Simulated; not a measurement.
# O4BrGdBi2, PBE: a self-consistent calculation at fixed positions

Program: an electronic-structure code (development build), plane waves with its own PAW datasets. The cell is strained, with displaced atoms. It was generated, and needn't be a real material.

## Input

Lengths are in Å, energies in eV and positions fractional. Keys for the starting density, mixing and convergence are left out.

```yaml
crystal:
  lattice:
    - [3.990195, 0.014212, -0.076119]
    - [0.014212, 3.721815, 0.049749]
    - [-0.17921, 0.117127, 8.879132]
  atoms:
    - { symbol: O, position: [0.534648, 0.991869, 0.847786] }
    - { symbol: O, position: [0.024176, 0.465906, 0.839874] }
    - { symbol: O, position: [0.518779, 0.983344, 0.146555] }
    - { symbol: O, position: [0.998965, 0.516482, 0.157754] }
    - { symbol: Br, position: [0.991976, 0.994667, 0.51013] }
    - { symbol: Gd, position: [0.016101, 0.0479, 0.993138] }
    - { symbol: Bi, position: [0.529964, 0.527753, 0.708505] }
    - { symbol: Bi, position: [0.577938, 0.501546, 0.279473] }
kpoints:
  mp_grid: { grid: [5, 5, 2], shift: [0.0, 0.0, 0.5] }
magnetization:
  spin_polarized: false
scf:
  occupations: { method: fermi_dirac }
  lower_state_search: "off"
hamiltonian:
  pseudopotentials: { kind: paw }
  xc: pbe
basis:
  ecutwfc: 420
```

## Result

- Free energy: -39175.1485 eV per cell, -4896.8936 eV per atom (its zero depends on the PAW datasets)
- Energy extrapolated to zero smearing: -39174.7966 eV per cell
- Valence electrons: 79
- k-points at the start of the run: 25
- Spin: not polarised

Electrons near each atom are the smooth valence density's integral over a sphere (radii in Å: O 0.95, Br 1.40, Gd 1.40, Bi 1.40). The spheres may overlap, only waves up to 11 Å⁻¹ are summed, and the values aren't ionic charges.

| Atom | Electrons |
|---|---|
| O 1 | 5.69 |
| O 2 | 5.72 |
| O 3 | 5.69 |
| O 4 | 5.72 |
| Br 5 | 6.13 |
| Gd 6 | 16.06 |
| Bi 7 | 12.73 |
| Bi 8 | 12.88 |

Long-wave Fourier components of the smooth valence density, as its integral over the cell times exp(-iG·r), in electrons:

| h k l | d, Å | Re | Im |
|---|---|---|---|
| 0 0 1 | 8.872 | 17.5 | 1.05 |
| 0 0 2 | 4.436 | -8.66 | -1.06 |
| 1 0 0 | 3.988 | -1.40 | 6.41 |
| 0 1 0 | 3.721 | -2.94 | -1.57 |
| 1 0 -1 | 3.692 | 8.98 | -2.10 |
| 1 0 1 | 3.585 | 14.6 | -2.09 |
| 0 1 1 | 3.464 | 12.5 | -2.66 |
| 0 1 -1 | 3.399 | 11.9 | -4.91 |
| 1 0 -2 | 3.025 | 25.8 | -7.70 |
| 0 0 3 | 2.957 | -0.22 | 2.31 |
| 1 0 2 | 2.909 | 24.3 | -3.71 |
| 0 1 2 | 2.889 | 29.1 | -2.56 |
| 0 1 -2 | 2.814 | 23.6 | -5.39 |
| 1 1 0 | 2.732 | 7.23 | -8.55 |

This state isn't known to be the ground state.
